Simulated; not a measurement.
# Cu2O4Cr2, r2SCAN +U: a self-consistent calculation at fixed positions

Program: an electronic-structure code (development build), plane waves with its own PAW datasets. The cell is strained, with displaced atoms. It was generated, and needn't be a real material.

## Input

Lengths are in Å, energies in eV and positions fractional. Keys for the starting density, mixing and convergence are left out.

```yaml
crystal:
  lattice:
    - [2.820755, -0.091921, -0.066885]
    - [-1.489983, 2.56217, -0.101186]
    - [-0.256384, -0.595896, 12.040935]
  atoms:
    - { symbol: Cu, position: [0.320483, 0.659784, 0.248657], spin: 1.0 }
    - { symbol: Cu, position: [0.659603, 0.325745, 0.751368], spin: -1.0 }
    - { symbol: O, position: [0.299692, 0.612091, 0.083629] }
    - { symbol: O, position: [0.639175, 0.332074, 0.595582] }
    - { symbol: O, position: [0.345151, 0.741291, 0.40809] }
    - { symbol: O, position: [0.707795, 0.441145, 0.904695] }
    - { symbol: Cr, position: [0.966748, 0.974892, 0.016939], spin: 3.0 }
    - { symbol: Cr, position: [0.011254, 0.073355, 0.509364], spin: -3.0 }
kpoints:
  mp_grid: { grid: [7, 7, 2], shift: [0.5, 0.5, 0.5] }
magnetization:
  spin_polarized: true
scf:
  occupations: { method: fermi_dirac }
hamiltonian:
  pseudopotentials: { kind: paw }
  xc: r2scan
  hubbard:
    projectors: all-electron-ortho-atomic
    sites:
      - { species: Cr, l: d, u_eff: 2.43 }
      - { species: O, l: p, u_eff: 1.06 }
basis:
  ecutwfc: 500
```

## Result

- Free energy: -22298.0824 eV per cell, -2787.2603 eV per atom (its zero depends on the PAW datasets)
- Energy extrapolated to zero smearing: -22298.0818 eV per cell
- Valence electrons: 90
- k-points at the start of the run: 49
- Spin: collinear
- Total spin moment of the cell: about 0.0 μB

Electrons near each atom are the smooth valence density's integral over a sphere (radii in Å: Cu 1.40, O 0.95, Cr 1.40). The spheres may overlap, only waves up to 11 Å⁻¹ are summed, and the values aren't ionic charges. The spin moments are the program's own, from other spheres that don't overlap.

| Atom | Electrons | Spin moment, μB |
|---|---|---|
| Cu 1 | 18.59 | 0.01 |
| Cu 2 | 18.87 | 0.01 |
| O 3 | 5.99 | 0.00 |
| O 4 | 5.91 | -0.01 |
| O 5 | 5.77 | 0.01 |
| O 6 | 5.78 | 0.03 |
| Cr 7 | 14.88 | 2.15 |
| Cr 8 | 14.37 | -2.25 |

Long-wave Fourier components of the smooth valence density, as the integral over the cell of the density times exp(-iG·r), in electrons:

| h k l | d, Å | Re | Im |
|---|---|---|---|
| 0 0 1 | 11.980 | 0.43 | -0.13 |
| 0 0 2 | 5.990 | -1.74 | -3.64 |
| 0 0 3 | 3.994 | -0.38 | -1.66 |
| 0 0 4 | 2.995 | 34.5 | -6.46 |
| 1 -1 0 | 2.527 | -4.41 | 1.75 |
| 0 1 -1 | 2.502 | -32.7 | 6.46 |
| 0 1 0 | 2.502 | -6.66 | -1.29 |
| 1 -1 1 | 2.477 | 32.3 | -0.27 |
| 1 -1 -1 | 2.468 | -27.1 | -3.06 |
| 0 1 -2 | 2.400 | 26.9 | 1.06 |
| 0 1 1 | 2.399 | 25.5 | 4.47 |
| 0 0 5 | 2.396 | 0.70 | -3.46 |
| 1 0 0 | 2.385 | -3.60 | 0.10 |
| 1 0 -1 | 2.381 | 31.1 | 4.18 |

This state isn't known to be the ground state.
